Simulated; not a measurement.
# Mn2Ir2, HSE06: a self-consistent calculation at fixed positions

Program: an electronic-structure code (development build), plane waves with its own PAW datasets. The cell matches entry 1537920 of the Crystallography Open Database, at 1.033 times its volume per atom.

## Input

Lengths are in Å, energies in eV and positions fractional. Keys for the starting density, mixing and convergence are left out.

```yaml
crystal:
  lattice:
    - [3.896532, 0.0, 0.0]
    - [0.0, 3.896532, 0.0]
    - [0.0, 0.0, 3.682248]
  atoms:
    - { symbol: Mn, position: [0.0, 0.5, 0.5], spin: 4.5 }
    - { symbol: Mn, position: [0.5, 0.0, 0.5], spin: -4.5 }
    - { symbol: Ir, position: [0.0, 0.0, 0.0], spin: 1.0 }
    - { symbol: Ir, position: [0.5, 0.5, 0.0], spin: -1.0 }
kpoints:
  mp_grid: { grid: [3, 3, 3], shift: [0, 0, 0] }
magnetization:
  spin_polarized: true
scf:
  occupations: { method: fermi_dirac }
hamiltonian:
  pseudopotentials: { kind: paw }
  xc: hse06
basis:
  ecutwfc: 420
```

## Result

The hybrid ran on the mesh above. Its free energy and density were then corrected to a 5×5×5 mesh, by adding the change that a PBE run showed between the two meshes.

- Free energy: -31671.5117 eV per cell, -7917.8779 eV per atom (its zero depends on the PAW datasets)
- Valence electrons: 64
- k-points at the start of the run: 8
- Spin: collinear
- Total spin moment of the cell: about 0.0 μB

Electrons near each atom are the smooth valence density's integral over a sphere (radii in Å: Mn 1.40, Ir 1.40). The spheres may overlap, only waves up to 11 Å⁻¹ are summed, and the values aren't ionic charges. The spin moments are the program's own, from other spheres that don't overlap.

| Atom | Electrons | Spin moment, μB |
|---|---|---|
| Mn 1 | 14.57 | 3.92 |
| Mn 2 | 14.57 | -3.92 |
| Ir 3 | 16.15 | 0.00 |
| Ir 4 | 16.15 | 0.00 |

Long-wave Fourier components of the smooth valence density, as its integral over the cell times exp(-iG·r), in electrons:

| h k l | d, Å | Re | Im |
|---|---|---|---|
| 0 0 1 | 3.682 | 0.58 | 0.00 |
| 1 1 0 | 2.755 | -1.42 | 0.00 |
| 1 -1 0 | 2.755 | -1.42 | 0.00 |
| 1 1 1 | 2.206 | 29.7 | 0.00 |
| 1 1 -1 | 2.206 | 29.7 | 0.00 |
| 1 -1 1 | 2.206 | 29.7 | 0.00 |
| 1 -1 -1 | 2.206 | 29.7 | 0.00 |
| 0 2 0 | 1.948 | 25.3 | 0.00 |
| 2 0 0 | 1.948 | 25.3 | 0.00 |
| 0 0 2 | 1.841 | 23.2 | 0.00 |
| 0 2 1 | 1.722 | -4.39 | 0.00 |
| 0 2 -1 | 1.722 | -4.39 | 0.00 |
| 2 0 1 | 1.722 | -4.39 | 0.00 |
| 2 0 -1 | 1.722 | -4.39 | 0.00 |

This state isn't known to be the ground state.
